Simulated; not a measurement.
# Hf2Ge2Te8, a composed functional: a self-consistent calculation at fixed positions

Program: an electronic-structure code (development build), plane waves with its own PAW datasets. The cell is strained, with displaced atoms. It was generated, and needn't be a real material.

## Input

Lengths are in Å, energies in eV and positions fractional. Keys for the starting density, mixing and convergence are left out.

```yaml
crystal:
  lattice:
    - [4.083103, -0.002451, -0.022947]
    - [2.046465, -8.048339, -0.18665]
    - [0.063273, -0.240987, -11.343128]
  atoms:
    - { symbol: Hf, position: [0.655364, 0.716688, 0.773474] }
    - { symbol: Hf, position: [0.328757, 0.303632, 0.275405] }
    - { symbol: Ge, position: [0.242546, 0.525523, 0.465087] }
    - { symbol: Ge, position: [0.767506, 0.46554, 0.95028] }
    - { symbol: Te, position: [0.007247, 0.966559, 0.741327] }
    - { symbol: Te, position: [0.961559, 0.035903, 0.24165] }
    - { symbol: Te, position: [0.083912, 0.799058, 0.959045] }
    - { symbol: Te, position: [0.922733, 0.193409, 0.470367] }
    - { symbol: Te, position: [0.290435, 0.455567, 0.698965] }
    - { symbol: Te, position: [0.741361, 0.543167, 0.195023] }
    - { symbol: Te, position: [0.389664, 0.237391, 0.996384] }
    - { symbol: Te, position: [0.604275, 0.773106, 0.496509] }
kpoints:
  mp_grid: { grid: [5, 3, 2], shift: [0.0, 0.0, 0.0] }
magnetization:
  spin_polarized: false
scf:
  occupations: { method: fermi_dirac }
  lower_state_search: "off"
hamiltonian:
  pseudopotentials: { kind: paw }
  xc:
    exchange: { pbe: { weight: 1.0, kappa: 0.801, mu: 0.2049 } }
    correlation: pbesol
basis:
  ecutwfc: 420
```

## Result

- Free energy: -95837.3006 eV per cell, -7986.4417 eV per atom (its zero depends on the PAW datasets)
- Energy extrapolated to zero smearing: -95837.2764 eV per cell
- Valence electrons: 208
- k-points at the start of the run: 16
- Spin: not polarised

Electrons near each atom are the smooth valence density's integral over a sphere (radii in Å: Hf 1.40, Ge 1.40, Te 1.40). The spheres may overlap, only waves up to 11 Å⁻¹ are summed, and the values aren't ionic charges.

| Atom | Electrons |
|---|---|
| Hf 1 | 23.88 |
| Hf 2 | 23.81 |
| Ge 3 | 12.71 |
| Ge 4 | 12.73 |
| Te 5 | 14.15 |
| Te 6 | 14.04 |
| Te 7 | 14.09 |
| Te 8 | 14.04 |
| Te 9 | 14.12 |
| Te 10 | 14.15 |
| Te 11 | 14.06 |
| Te 12 | 14.03 |

Long-wave Fourier components of the smooth valence density, as the integral over the cell of the density times exp(-iG·r), in electrons:

| h k l | d, Å | Re | Im |
|---|---|---|---|
| 0 0 1 | 11.335 | -0.56 | 2.44 |
| 0 1 0 | 8.042 | -25.6 | -0.07 |
| 0 1 1 | 6.696 | -48.5 | 4.24 |
| 0 1 -1 | 6.429 | 46.1 | 0.48 |
| 0 0 2 | 5.667 | -19.1 | 19.4 |
| 0 1 2 | 4.729 | -4.38 | -0.61 |
| 0 1 -2 | 4.542 | -3.18 | -2.19 |
| 0 2 0 | 4.021 | -13.9 | 6.01 |
| 1 1 0 | 3.958 | -4.54 | 2.94 |
| 1 0 0 | 3.957 | 1.87 | 0.74 |
| 0 2 1 | 3.842 | -6.84 | 6.09 |
| 0 0 3 | 3.778 | -3.39 | 2.96 |
| 1 1 1 | 3.762 | 7.17 | -0.09 |
| 0 2 -1 | 3.739 | 3.74 | 11.0 |

This state isn't known to be the ground state.
